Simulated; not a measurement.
# Ce2Os4, PBE: a self-consistent calculation at fixed positions

Program: an electronic-structure code (development build), plane waves with its own PAW datasets. The cell matches entry 1524182 of the Crystallography Open Database, at 0.973 times its volume per atom.

## Input

Lengths are in Å, energies in eV and positions fractional. Keys for the starting density, mixing and convergence are left out.

```yaml
crystal:
  lattice:
    - [0.0, 3.75373372, 3.75373372]
    - [3.75373372, 0.0, 3.75373372]
    - [3.75373372, 3.75373372, 0.0]
  atoms:
    - { symbol: Ce, position: [0.0, 0.0, 0.0] }
    - { symbol: Ce, position: [0.25, 0.25, 0.25] }
    - { symbol: Os, position: [0.625, 0.625, 0.625] }
    - { symbol: Os, position: [0.125, 0.625, 0.625] }
    - { symbol: Os, position: [0.625, 0.625, 0.125] }
    - { symbol: Os, position: [0.625, 0.125, 0.625] }
kpoints:
  mp_grid: { grid: [4, 4, 4], shift: [0.0, 0.0, 0.0] }
magnetization:
  spin_polarized: true
scf:
  occupations: { method: fermi_dirac }
hamiltonian:
  pseudopotentials: { kind: paw }
  xc: pbe
basis:
  ecutwfc: 420
```

## Result

- Free energy: -58690.6132 eV per cell, -9781.7689 eV per atom (its zero depends on the PAW datasets)
- Energy extrapolated to zero smearing: -58690.4915 eV per cell
- Valence electrons: 88
- k-points at the start of the run: 8
- Spin: collinear, with every site's spin moment under 0.01 μB

Electrons near each atom are the smooth valence density's integral over a sphere (radii in Å: Ce 1.40, Os 1.40). The spheres may overlap, only waves up to 11 Å⁻¹ are summed, and the values aren't ionic charges.

| Atom | Electrons |
|---|---|
| Ce 1 | 9.56 |
| Ce 2 | 9.56 |
| Os 3 | 15.10 |
| Os 4 | 15.10 |
| Os 5 | 15.10 |
| Os 6 | 15.10 |

Long-wave Fourier components of the smooth valence density, as its integral over the cell times exp(-iG·r), in electrons:

| h k l | d, Å | Re | Im |
|---|---|---|---|
| 0 0 1 | 4.334 | -9.65 | 9.65 |
| 0 1 0 | 4.334 | -9.65 | 9.65 |
| 1 0 0 | 4.334 | -9.65 | 9.65 |
| 1 1 1 | 4.334 | -9.65 | -9.65 |
| 0 1 -1 | 2.654 | 7.01 | 0.00 |
| 1 0 -1 | 2.654 | 7.01 | 0.00 |
| 1 1 2 | 2.654 | 7.01 | 0.00 |
| 1 2 1 | 2.654 | 7.01 | 0.00 |
| 1 -1 0 | 2.654 | 7.01 | 0.00 |
| 2 1 1 | 2.654 | 7.01 | 0.00 |
| 0 1 2 | 2.264 | 11.3 | 11.3 |
| 0 2 1 | 2.264 | 11.3 | 11.3 |
| 1 0 2 | 2.264 | 11.3 | 11.3 |
| 1 1 -1 | 2.264 | 11.3 | -11.3 |

This state isn't known to be the ground state. An open f shell has many self-consistent states, and a run often ends in a higher one.
